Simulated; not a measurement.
# Hg6Se4Cl4, a composed functional: a self-consistent calculation at fixed positions

Program: an electronic-structure code (development build), plane waves with its own PAW datasets. The cell is a known structure type with other elements put in, at an estimated volume. It was generated, and needn't be a real material.

## Input

Lengths are in Å, energies in eV and positions fractional. Keys for the starting density, mixing and convergence are left out.

```yaml
crystal:
  lattice:
    - [-4.503991, 4.503991, 4.503991]
    - [4.503991, -4.503991, 4.503991]
    - [4.503991, 4.503991, -4.503991]
  atoms:
    - { symbol: Hg, position: [0.25, 0.5529, 0.3029] }
    - { symbol: Hg, position: [0.75, 0.9471, 0.1971] }
    - { symbol: Hg, position: [0.3029, 0.25, 0.5529] }
    - { symbol: Hg, position: [0.1971, 0.75, 0.9471] }
    - { symbol: Hg, position: [0.5529, 0.3029, 0.25] }
    - { symbol: Hg, position: [0.9471, 0.1971, 0.75] }
    - { symbol: Se, position: [0.5356, 0.5356, 0.5356] }
    - { symbol: Se, position: [0.5, 0.0, 0.9644] }
    - { symbol: Se, position: [0.9644, 0.5, 0.0] }
    - { symbol: Se, position: [0.0, 0.9644, 0.5] }
    - { symbol: Cl, position: [0.0202, 0.0202, 0.0202] }
    - { symbol: Cl, position: [0.5, 0.0, 0.4798] }
    - { symbol: Cl, position: [0.4798, 0.5, 0.0] }
    - { symbol: Cl, position: [0.0, 0.4798, 0.5] }
kpoints:
  mp_grid: { grid: [3, 3, 3], shift: [0.0, 0.0, 0.0] }
magnetization:
  spin_polarized: false
scf:
  occupations: { method: fermi_dirac }
  lower_state_search: "off"
hamiltonian:
  pseudopotentials: { kind: paw }
  xc: { exchange: r2scan, correlation: pbe }
basis:
  ecutwfc: 500
```

## Result

- Free energy: -109208.9297 eV per cell, -7800.6378 eV per atom (its zero depends on the PAW datasets)
- Energy extrapolated to zero smearing: -109208.9297 eV per cell
- Valence electrons: 212
- k-points at the start of the run: 4
- Spin: not polarised

Electrons near each atom are the smooth valence density's integral over a sphere (radii in Å: Hg 1.40, Se 1.40, Cl 1.28). The spheres may overlap, only waves up to 11 Å⁻¹ are summed, and the values aren't ionic charges.

| Atom | Electrons |
|---|---|
| Hg 1 | 18.62 |
| Hg 2 | 18.62 |
| Hg 3 | 18.62 |
| Hg 4 | 18.62 |
| Hg 5 | 18.62 |
| Hg 6 | 18.62 |
| Se 7 | 15.26 |
| Se 8 | 15.26 |
| Se 9 | 15.26 |
| Se 10 | 15.26 |
| Cl 11 | 6.22 |
| Cl 12 | 6.22 |
| Cl 13 | 6.22 |
| Cl 14 | 6.22 |

Long-wave Fourier components of the smooth valence density, as its integral over the cell times exp(-iG·r), in electrons:

| h k l | d, Å | Re | Im |
|---|---|---|---|
| 0 0 1 | 6.370 | 0.00 | -17.1 |
| 0 1 0 | 6.370 | 0.00 | -17.1 |
| 0 1 -1 | 6.370 | 0.00 | 17.1 |
| 1 0 0 | 6.370 | 0.00 | -17.1 |
| 1 0 -1 | 6.370 | 0.00 | -17.1 |
| 1 -1 0 | 6.370 | 0.00 | 17.1 |
| 1 1 -1 | 4.504 | -55.8 | 0.00 |
| 1 -1 1 | 4.504 | -55.8 | 0.00 |
| 1 -1 -1 | 4.504 | -55.8 | 0.00 |
| 0 1 1 | 3.678 | 16.3 | 30.2 |
| 0 1 -2 | 3.678 | 16.3 | 30.2 |
| 0 2 -1 | 3.678 | -16.3 | 30.2 |
| 1 0 1 | 3.678 | 16.3 | 30.2 |
| 1 0 -2 | 3.678 | -16.3 | -30.2 |

This state isn't known to be the ground state.
